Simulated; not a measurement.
# Ta2Br10, r2SCAN: a self-consistent calculation at fixed positions

Program: an electronic-structure code (development build), plane waves with its own PAW datasets. The cell is a known structure type with other elements put in, at an estimated volume. It was generated, and needn't be a real material.

## Input

Lengths are in Å, energies in eV and positions fractional. Keys for the starting density, mixing and convergence are left out.

```yaml
crystal:
  lattice:
    - [6.389365, 0.0, 0.0]
    - [-3.06541, 6.240739, 0.0]
    - [-0.147222, -3.482263, 8.813761]
  atoms:
    - { symbol: Ta, position: [0.89344, 0.77745, 0.27635] }
    - { symbol: Ta, position: [0.10656, 0.22255, 0.72365] }
    - { symbol: Br, position: [0.2479, 0.18731, 0.45515] }
    - { symbol: Br, position: [0.7521, 0.81269, 0.54485] }
    - { symbol: Br, position: [0.12329, 0.61827, 0.35255] }
    - { symbol: Br, position: [0.87671, 0.38173, 0.64745] }
    - { symbol: Br, position: [0.69257, 0.99432, 0.25183] }
    - { symbol: Br, position: [0.30743, 0.00568, 0.74817] }
    - { symbol: Br, position: [0.54584, 0.41557, 0.16637] }
    - { symbol: Br, position: [0.45416, 0.58443, 0.83363] }
    - { symbol: Br, position: [0.07785, 0.81505, 0.06369] }
    - { symbol: Br, position: [0.92215, 0.18495, 0.93631] }
kpoints:
  mp_grid: { grid: [3, 3, 2], shift: [0.0, 0.0, 0.0] }
magnetization:
  spin_polarized: false
scf:
  occupations: { method: methfessel_paxton, width: 0.0463 }
  lower_state_search: "off"
hamiltonian:
  pseudopotentials: { kind: paw }
  xc: r2scan
basis:
  ecutwfc: 500
```

## Result

- Free energy: -47829.7978 eV per cell, -3985.8165 eV per atom (its zero depends on the PAW datasets)
- Energy extrapolated to zero smearing: -47829.7978 eV per cell
- Valence electrons: 96
- k-points at the start of the run: 10
- Spin: not polarised

Electrons near each atom are the smooth valence density's integral over a sphere (radii in Å: Ta 1.40, Br 1.40). The spheres may overlap, only waves up to 11 Å⁻¹ are summed, and the values aren't ionic charges.

| Atom | Electrons |
|---|---|
| Ta 1 | 11.22 |
| Ta 2 | 11.22 |
| Br 3 | 6.17 |
| Br 4 | 6.17 |
| Br 5 | 6.17 |
| Br 6 | 6.17 |
| Br 7 | 6.17 |
| Br 8 | 6.17 |
| Br 9 | 6.17 |
| Br 10 | 6.17 |
| Br 11 | 6.17 |
| Br 12 | 6.17 |

Long-wave Fourier components of the smooth valence density, as the integral over the cell of the density times exp(-iG·r), in electrons:

| h k l | d, Å | Re | Im |
|---|---|---|---|
| 0 0 1 | 8.814 | -5.80 | 0.00 |
| 0 1 -1 | 5.956 | -23.7 | 0.00 |
| 0 1 0 | 5.804 | 5.54 | 0.00 |
| 1 0 0 | 5.635 | 19.3 | 0.00 |
| 1 -1 0 | 5.559 | 17.3 | 0.00 |
| 1 0 -1 | 5.207 | -17.4 | 0.00 |
| 1 -1 1 | 5.106 | -16.7 | 0.00 |
| 0 0 2 | 4.407 | -19.2 | 0.00 |
| 1 0 1 | 4.391 | 9.20 | 0.00 |
| 1 -1 -1 | 4.380 | 10.7 | 0.00 |
| 0 1 -2 | 4.367 | 4.29 | 0.00 |
| 0 1 1 | 4.191 | 18.5 | 0.00 |
| 1 0 -2 | 3.834 | -7.50 | 0.00 |
| 1 -1 2 | 3.777 | -9.49 | 0.00 |

This state isn't known to be the ground state.
